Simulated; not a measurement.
# O12Ge4Cu4, PBE +U: a self-consistent calculation at fixed positions

Program: an electronic-structure code (development build), plane waves with its own PAW datasets. The cell matches entry 1539510 of the Crystallography Open Database, at 1.035 times its volume per atom.

## Input

Lengths are in Å, energies in eV and positions fractional. Keys for the starting density, mixing and convergence are left out.

```yaml
crystal:
  lattice:
    - [4.86605295, 0.0, 0.0]
    - [0.0, 8.56870447, 0.0]
    - [0.0, 0.0, 5.95054542]
  atoms:
    - { symbol: O, position: [0.87, 0.25, 0.0] }
    - { symbol: O, position: [0.87, 0.25, 0.5] }
    - { symbol: O, position: [0.13, 0.75, 0.0] }
    - { symbol: O, position: [0.13, 0.75, 0.5] }
    - { symbol: O, position: [0.2813, 0.0838, 0.25] }
    - { symbol: O, position: [0.2813, 0.0838, 0.75] }
    - { symbol: O, position: [0.7187, 0.9162, 0.25] }
    - { symbol: O, position: [0.7187, 0.9162, 0.75] }
    - { symbol: O, position: [0.2813, 0.4162, 0.25] }
    - { symbol: O, position: [0.2813, 0.4162, 0.75] }
    - { symbol: O, position: [0.7187, 0.5838, 0.25] }
    - { symbol: O, position: [0.7187, 0.5838, 0.75] }
    - { symbol: Ge, position: [0.0743, 0.25, 0.25] }
    - { symbol: Ge, position: [0.0743, 0.25, 0.75] }
    - { symbol: Ge, position: [0.9257, 0.75, 0.25] }
    - { symbol: Ge, position: [0.9257, 0.75, 0.75] }
    - { symbol: Cu, position: [0.5, 0.0, 0.0] }
    - { symbol: Cu, position: [0.5, 0.0, 0.5] }
    - { symbol: Cu, position: [0.5, 0.5, 0.0] }
    - { symbol: Cu, position: [0.5, 0.5, 0.5] }
kpoints:
  mp_grid: { grid: [4, 2, 3], shift: [0.0, 0.5, 0.0] }
magnetization:
  spin_polarized: true
scf:
  occupations: { method: fermi_dirac, width: 0.0503 }
hamiltonian:
  pseudopotentials: { kind: paw }
  xc: pbe
  hubbard:
    projectors: all-electron-ortho-atomic
    sites: [{ species: Cu, l: d, u: 2.52, j: 0.4 }]
basis:
  ecutwfc: 420
```

## Result

- Free energy: -50481.8179 eV per cell, -2524.0909 eV per atom (its zero depends on the PAW datasets)
- Energy extrapolated to zero smearing: -50481.8179 eV per cell
- Valence electrons: 204
- k-points at the start of the run: 12 (the crystal's symmetry wasn't imposed)
- Spin: collinear

Electrons near each atom are the smooth valence density's integral over a sphere (radii in Å: O 0.95, Ge 1.40, Cu 1.40). The spheres may overlap, only waves up to 11 Å⁻¹ are summed, and the values aren't ionic charges. The spin moments are the program's own, from other spheres that don't overlap.

| Atom | Electrons | Spin moment, μB |
|---|---|---|
| O 1 | 5.76 | 0.00 |
| O 2 | 5.76 | 0.00 |
| O 3 | 5.76 | 0.00 |
| O 4 | 5.76 | 0.00 |
| O 5 | 5.76 | 0.00 |
| O 6 | 5.76 | 0.00 |
| O 7 | 5.76 | 0.00 |
| O 8 | 5.76 | 0.00 |
| O 9 | 5.76 | 0.00 |
| O 10 | 5.76 | 0.00 |
| O 11 | 5.76 | 0.00 |
| O 12 | 5.76 | 0.00 |
| Ge 13 | 14.84 | 0.00 |
| Ge 14 | 14.84 | 0.00 |
| Ge 15 | 14.84 | 0.00 |
| Ge 16 | 14.84 | 0.00 |
| Cu 17 | 18.85 | 0.64 |
| Cu 18 | 18.85 | -0.64 |
| Cu 19 | 18.85 | -0.64 |
| Cu 20 | 18.85 | 0.64 |

Long-wave Fourier components of the smooth valence density, as its integral over the cell times exp(-iG·r), in electrons:

| h k l | d, Å | Re | Im |
|---|---|---|---|
| 1 0 0 | 4.866 | -19.5 | 0.00 |
| 0 2 0 | 4.284 | 20.9 | 0.00 |
| 1 1 0 | 4.231 | -25.3 | 0.00 |
| 1 -1 0 | 4.231 | 25.3 | 0.00 |
| 1 2 0 | 3.216 | -110 | 0.00 |
| 1 -2 0 | 3.216 | -110 | 0.00 |
| 0 0 2 | 2.975 | 2.03 | 0.00 |
| 1 0 2 | 2.538 | -67.0 | 0.00 |
| 1 0 -2 | 2.538 | -67.0 | 0.00 |
| 1 3 0 | 2.463 | -26.0 | 0.00 |
| 1 -3 0 | 2.463 | 26.0 | 0.00 |
| 0 2 2 | 2.444 | 55.5 | 0.00 |
| 0 2 -2 | 2.444 | 55.5 | 0.00 |
| 1 1 2 | 2.434 | 41.7 | 0.00 |

This state isn't known to be the ground state.
